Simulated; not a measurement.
# NbC, HSE06: a self-consistent calculation at fixed positions

Program: an electronic-structure code (development build), plane waves with its own PAW datasets. The cell is a known structure type with other elements put in, at an estimated volume. It was generated, and needn't be a real material.

## Input

Lengths are in Å, energies in eV and positions fractional. Keys for the starting density, mixing and convergence are left out.

```yaml
crystal:
  lattice:
    - [0.0, 2.181425, 2.181425]
    - [2.181425, 0.0, 2.181425]
    - [2.181425, 2.181425, 0.0]
  atoms:
    - { symbol: Nb, position: [0.0, 0.0, 0.0], spin: 1.0 }
    - { symbol: C, position: [0.5, 0.5, 0.5] }
kpoints:
  mp_grid: { grid: [4, 4, 4], shift: [0, 0, 0] }
magnetization:
  spin_polarized: true
scf:
  occupations: { method: gaussian, width: 0.0753 }
hamiltonian:
  pseudopotentials: { kind: paw }
  xc: hse06
basis:
  ecutwfc: 420
```

## Result

The hybrid ran on the mesh above. Its free energy and density were then corrected to a 7×7×7 mesh, by adding the change that a PBE run showed between the two meshes.

- Free energy: -4806.4256 eV per cell, -2403.2128 eV per atom (its zero depends on the PAW datasets)
- Valence electrons: 17
- Spin: collinear
- Total spin moment of the cell: about -0.1 μB

Electrons near each atom are the smooth valence density's integral over a sphere (radii in Å: Nb 1.40, C 1.06). The spheres may overlap, only waves up to 11 Å⁻¹ are summed, and the values aren't ionic charges. The spin moments are the program's own, from other spheres that don't overlap.

| Atom | Electrons | Spin moment, μB |
|---|---|---|
| Nb 1 | 11.92 | -0.04 |
| C 2 | 4.19 | -0.04 |

Long-wave Fourier components of the smooth valence density, as its integral over the cell times exp(-iG·r), in electrons:

| h k l | d, Å | Re | Im |
|---|---|---|---|
| 0 0 1 | 2.519 | 3.45 | 0.00 |
| 0 1 0 | 2.519 | 3.45 | 0.00 |
| 1 0 0 | 2.519 | 3.45 | 0.00 |
| 1 1 1 | 2.519 | 3.45 | 0.00 |
| 0 1 1 | 2.181 | 5.80 | 0.00 |
| 1 0 1 | 2.181 | 5.84 | 0.00 |
| 1 1 0 | 2.181 | 5.84 | 0.00 |
| 0 1 -1 | 1.542 | 2.45 | 0.00 |
| 1 0 -1 | 1.542 | 2.46 | 0.00 |
| 1 1 2 | 1.542 | 2.46 | 0.00 |
| 1 2 1 | 1.542 | 2.46 | 0.00 |
| 1 -1 0 | 1.542 | 2.46 | 0.00 |
| 2 1 1 | 1.542 | 2.45 | 0.00 |
| 0 1 2 | 1.315 | 0.88 | 0.00 |

This state isn't known to be the ground state.
